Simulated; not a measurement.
# Zn2Al4O8, PBE: a self-consistent calculation at fixed positions

Program: an electronic-structure code (development build), plane waves with its own PAW datasets. The cell is strained, with displaced atoms. It was generated, and needn't be a real material.

## Input

Lengths are in Å, energies in eV and positions fractional. Keys for the starting density, mixing and convergence are left out.

```yaml
crystal:
  lattice:
    - [0.003883, 4.015444, 4.009326]
    - [4.009805, 0.000675, 4.012534]
    - [4.010573, 4.01942, -9.4e-05]
  atoms:
    - { symbol: Zn, position: [0.114932, 0.142915, 0.108107] }
    - { symbol: Zn, position: [0.842565, 0.878332, 0.884999] }
    - { symbol: Al, position: [0.499271, 0.533581, 0.501656] }
    - { symbol: Al, position: [0.991997, 0.512817, 0.497041] }
    - { symbol: Al, position: [0.522954, 0.448292, 0.02394] }
    - { symbol: Al, position: [0.503328, 0.996634, 0.5146] }
    - { symbol: O, position: [0.275315, 0.258209, 0.266336] }
    - { symbol: O, position: [0.280917, 0.720023, 0.741508] }
    - { symbol: O, position: [0.317276, 0.241481, 0.707705] }
    - { symbol: O, position: [0.741228, 0.282862, 0.753777] }
    - { symbol: O, position: [0.710522, 0.273431, 0.247525] }
    - { symbol: O, position: [0.737352, 0.733456, 0.757177] }
    - { symbol: O, position: [0.272849, 0.716429, 0.274131] }
    - { symbol: O, position: [0.740513, 0.708805, 0.308124] }
kpoints:
  mp_grid: { grid: [4, 4, 4], shift: [0.5, 0.0, 0.5] }
magnetization:
  spin_polarized: false
scf:
  occupations: { method: fermi_dirac }
  lower_state_search: "off"
hamiltonian:
  pseudopotentials: { kind: paw }
  xc: pbe
basis:
  ecutwfc: 420
```

## Result

- Free energy: -13341.6059 eV per cell, -952.9719 eV per atom (its zero depends on the PAW datasets)
- Energy extrapolated to zero smearing: -13341.6059 eV per cell
- Valence electrons: 84
- k-points at the start of the run: 32
- Spin: not polarised

Electrons near each atom are the smooth valence density's integral over a sphere (radii in Å: Zn 1.40, Al 1.40, O 0.95). The spheres may overlap, only waves up to 11 Å⁻¹ are summed, and the values aren't ionic charges.

| Atom | Electrons |
|---|---|
| Zn 1 | 12.04 |
| Zn 2 | 12.32 |
| Al 3 | 4.84 |
| Al 4 | 3.66 |
| Al 5 | 4.72 |
| Al 6 | 3.86 |
| O 7 | 5.90 |
| O 8 | 5.86 |
| O 9 | 5.88 |
| O 10 | 5.91 |
| O 11 | 5.95 |
| O 12 | 5.91 |
| O 13 | 5.84 |
| O 14 | 5.98 |

Long-wave Fourier components of the smooth valence density, as the integral over the cell of the density times exp(-iG·r), in electrons:

| h k l | d, Å | Re | Im |
|---|---|---|---|
| 0 0 1 | 4.635 | 7.95 | 0.53 |
| 1 1 1 | 4.635 | -8.79 | -1.36 |
| 0 1 0 | 4.633 | 4.78 | -1.14 |
| 1 0 0 | 4.628 | 2.91 | 2.42 |
| 1 0 1 | 4.017 | 0.20 | 0.94 |
| 1 1 0 | 4.011 | -1.42 | 0.30 |
| 0 1 1 | 4.008 | 0.53 | -0.35 |
| 0 1 -1 | 2.840 | 17.3 | -3.51 |
| 1 1 2 | 2.839 | -16.8 | -3.46 |
| 2 1 1 | 2.837 | -16.1 | 0.02 |
| 1 2 1 | 2.836 | -16.9 | -3.94 |
| 1 -1 0 | 2.836 | 16.4 | -0.05 |
| 1 0 -1 | 2.834 | 17.6 | 3.58 |
| 1 0 2 | 2.423 | -7.87 | -1.23 |

This state isn't known to be the ground state.
